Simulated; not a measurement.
# H4PtNa2, PBE: a self-consistent calculation at fixed positions

Program: an electronic-structure code (development build), plane waves with its own PAW datasets. The cell is strained, with displaced atoms. It was generated, and needn't be a real material.

## Input

Lengths are in Å, energies in eV and positions fractional. Keys for the starting density, mixing and convergence are left out.

```yaml
crystal:
  lattice:
    - [-2.661181, 2.705241, 3.432006]
    - [2.707149, -2.678355, 3.446795]
    - [2.664905, 2.682079, -3.411169]
  atoms:
    - { symbol: H, position: [0.204344, 0.210726, 0.420058] }
    - { symbol: H, position: [0.209914, 0.794435, 0.999883] }
    - { symbol: H, position: [0.763548, 0.794544, 0.563756] }
    - { symbol: H, position: [0.780656, 0.214957, 0.012998] }
    - { symbol: Pt, position: [0.003514, 0.999293, 0.991754] }
    - { symbol: Na, position: [0.735974, 0.236661, 0.483553] }
    - { symbol: Na, position: [0.268295, 0.761064, 0.526001] }
kpoints:
  mp_grid: { grid: [4, 4, 5], shift: [0.0, 0.0, 0.5] }
magnetization:
  spin_polarized: false
scf:
  occupations: { method: cold, width: 0.0139 }
  lower_state_search: "off"
hamiltonian:
  pseudopotentials: { kind: paw }
  xc: pbe
basis:
  ecutwfc: 420
```

## Result

- Free energy: -15561.7847 eV per cell, -2223.1121 eV per atom (its zero depends on the PAW datasets)
- Energy extrapolated to zero smearing: -15561.7847 eV per cell
- Valence electrons: 40
- k-points at the start of the run: 42
- Spin: not polarised

Electrons near each atom are the smooth valence density's integral over a sphere (radii in Å: H 0.66, Pt 1.40, Na 1.40). The spheres may overlap, only waves up to 11 Å⁻¹ are summed, and the values aren't ionic charges.

| Atom | Electrons |
|---|---|
| H 1 | 0.72 |
| H 2 | 0.76 |
| H 3 | 0.71 |
| H 4 | 0.70 |
| Pt 5 | 17.44 |
| Na 6 | 8.23 |
| Na 7 | 8.23 |

Long-wave Fourier components of the smooth valence density, as its integral over the cell times exp(-iG·r), in electrons:

| h k l | d, Å | Re | Im |
|---|---|---|---|
| 0 1 0 | 4.261 | 15.9 | 0.05 |
| 1 0 0 | 4.257 | 13.1 | -0.23 |
| 0 1 -1 | 4.225 | 15.5 | -0.65 |
| 1 0 -1 | 4.207 | 14.1 | -0.99 |
| 0 0 1 | 3.806 | -1.17 | 0.97 |
| 1 -1 0 | 3.801 | -1.29 | 0.02 |
| 1 1 -1 | 3.439 | 1.26 | -1.08 |
| 1 -1 1 | 2.694 | 19.9 | -0.63 |
| 1 -1 -1 | 2.686 | 20.0 | -0.81 |
| 1 1 0 | 2.571 | 21.5 | -0.32 |
| 0 2 -1 | 2.555 | 21.6 | 0.10 |
| 2 0 -1 | 2.545 | 21.4 | -0.77 |
| 1 1 -2 | 2.533 | 21.3 | -0.31 |
| 1 0 1 | 2.283 | 10.1 | 0.00 |

This state isn't known to be the ground state.
